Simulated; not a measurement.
# Fe3GaN, LDA: a self-consistent calculation at fixed positions

Program: an electronic-structure code (development build), plane waves with its own PAW datasets. The cell is a known structure type with other elements put in, at an estimated volume. It was generated, and needn't be a real material.

## Input

Lengths are in Å, energies in eV and positions fractional. Keys for the starting density, mixing and convergence are left out.

```yaml
crystal:
  lattice:
    - [3.85692792, 0.0, 0.0]
    - [0.0, 3.85692792, 0.0]
    - [0.0, 0.0, 3.85692792]
  atoms:
    - { symbol: Fe, position: [0.5, 0.5, 0.0], spin: 4, spin_axis: [0.44721, 0.0, 0.89443] }
    - { symbol: Fe, position: [0.0, 0.5, 0.5], spin: 4, spin_axis: [0.44721, 0.0, -0.89443] }
    - { symbol: Fe, position: [0.5, 0.0, 0.5], spin: 4, spin_axis: [0.44721, 0.0, 0.89443] }
    - { symbol: Ga, position: [0.0, 0.0, 0.0] }
    - { symbol: "N", position: [0.5, 0.5, 0.5] }
kpoints:
  mp_grid: { grid: [5, 5, 5], shift: [0.0, 0.0, 0.0] }
magnetization:
  noncollinear: true
  spin_orbit: false
scf:
  occupations: { method: fermi_dirac, width: 0.0706 }
hamiltonian:
  pseudopotentials: { kind: paw }
  xc: lda
basis:
  ecutwfc: 420
```

## Result

- Free energy: -17341.7005 eV per cell, -3468.3401 eV per atom (its zero depends on the PAW datasets)
- Energy extrapolated to zero smearing: -17341.6633 eV per cell
- Valence electrons: 66
- k-points at the start of the run: 18
- Spin: spinor wavefunctions
- Total spin moment of the cell: about (0.5, 0.0, 2.1) μB

Electrons near each atom are the smooth valence density's integral over a sphere (radii in Å: Fe 1.40, Ga 1.40, N 1.02). The spheres may overlap, only waves up to 11 Å⁻¹ are summed, and the values aren't ionic charges. The spin moments are the program's own, under a smooth weight round each atom that overlaps its neighbours', so an atom can show some of a neighbour's spin and they needn't add up to the total.

| Atom | Electrons | Spin moment (x, y, z), μB |
|---|---|---|
| Fe 1 | 16.18 | 0.39, 0.00, 1.71 |
| Fe 2 | 16.21 | -0.30, 0.00, -1.32 |
| Fe 3 | 16.18 | 0.39, 0.00, 1.71 |
| Ga 4 | 12.18 | -0.01, 0.00, -0.02 |
| N 5 | 5.16 | 0.04, 0.00, 0.16 |

Long-wave Fourier components of the smooth valence density, as its integral over the cell times exp(-iG·r), in electrons:

| h k l | d, Å | Re | Im |
|---|---|---|---|
| 0 0 1 | 3.857 | -6.50 | 0.00 |
| 0 1 0 | 3.857 | -6.50 | 0.00 |
| 1 0 0 | 3.857 | -6.50 | 0.00 |
| 0 1 1 | 2.727 | 0.82 | 0.00 |
| 0 1 -1 | 2.727 | 0.82 | 0.00 |
| 1 0 1 | 2.727 | 0.79 | 0.00 |
| 1 0 -1 | 2.727 | 0.79 | 0.00 |
| 1 1 0 | 2.727 | 0.79 | 0.00 |
| 1 -1 0 | 2.727 | 0.79 | 0.00 |
| 1 1 1 | 2.227 | 32.8 | 0.00 |
| 1 1 -1 | 2.227 | 32.8 | 0.00 |
| 1 -1 1 | 2.227 | 32.8 | 0.00 |
| 1 -1 -1 | 2.227 | 32.8 | 0.00 |
| 0 0 2 | 1.929 | 32.8 | 0.00 |

A later search on this cell and these settings reached a state 4.5 meV per atom lower, so the state above isn't the ground state.
